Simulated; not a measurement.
# PbAu2, r2SCAN: a self-consistent calculation at fixed positions

Program: an electronic-structure code (development build), plane waves with its own PAW datasets. The cell is a known structure type with other elements put in, at an estimated volume. It was generated, and needn't be a real material.

## Input

Lengths are in Å, energies in eV and positions fractional. Keys for the starting density, mixing and convergence are left out.

```yaml
crystal:
  lattice:
    - [0.0, 3.283729, 3.283729]
    - [3.283729, 0.0, 3.283729]
    - [3.283729, 3.283729, 0.0]
  atoms:
    - { symbol: Pb, position: [0.0, 0.0, 0.0] }
    - { symbol: Au, position: [0.25, 0.25, 0.25] }
    - { symbol: Au, position: [0.75, 0.75, 0.75] }
kpoints:
  mp_grid: { grid: [5, 5, 5], shift: [0.0, 0.0, 0.0] }
magnetization:
  spin_polarized: false
scf:
  occupations: { method: fermi_dirac }
  lower_state_search: "off"
hamiltonian:
  pseudopotentials: { kind: paw }
  xc: r2scan
basis:
  ecutwfc: 500
```

## Result

- Free energy: -38247.3102 eV per cell, -12749.1034 eV per atom (its zero depends on the PAW datasets)
- Energy extrapolated to zero smearing: -38247.2878 eV per cell
- Valence electrons: 52
- k-points at the start of the run: 10
- Spin: not polarised

Electrons near each atom are the smooth valence density's integral over a sphere (radii in Å: Pb 1.40, Au 1.40). The spheres may overlap, only waves up to 11 Å⁻¹ are summed, and the values aren't ionic charges.

| Atom | Electrons |
|---|---|
| Pb 1 | 12.13 |
| Au 2 | 17.83 |
| Au 3 | 17.83 |

Long-wave Fourier components of the smooth valence density, as its integral over the cell times exp(-iG·r), in electrons:

| h k l | d, Å | Re | Im |
|---|---|---|---|
| 0 0 1 | 3.792 | 9.13 | 0.00 |
| 0 1 0 | 3.792 | 9.13 | 0.00 |
| 1 0 0 | 3.792 | 9.13 | 0.00 |
| 1 1 1 | 3.792 | 9.13 | 0.00 |
| 0 1 1 | 3.284 | -17.1 | 0.00 |
| 1 0 1 | 3.284 | -17.1 | 0.00 |
| 1 1 0 | 3.284 | -17.1 | 0.00 |
| 0 1 -1 | 2.322 | 23.2 | 0.00 |
| 1 0 -1 | 2.322 | 23.2 | 0.00 |
| 1 1 2 | 2.322 | 23.2 | 0.00 |
| 1 -1 0 | 2.322 | 23.2 | 0.00 |
| 1 2 1 | 2.322 | 23.2 | 0.00 |
| 2 1 1 | 2.322 | 23.2 | 0.00 |
| 0 1 2 | 1.980 | 4.17 | 0.00 |

This state isn't known to be the ground state.
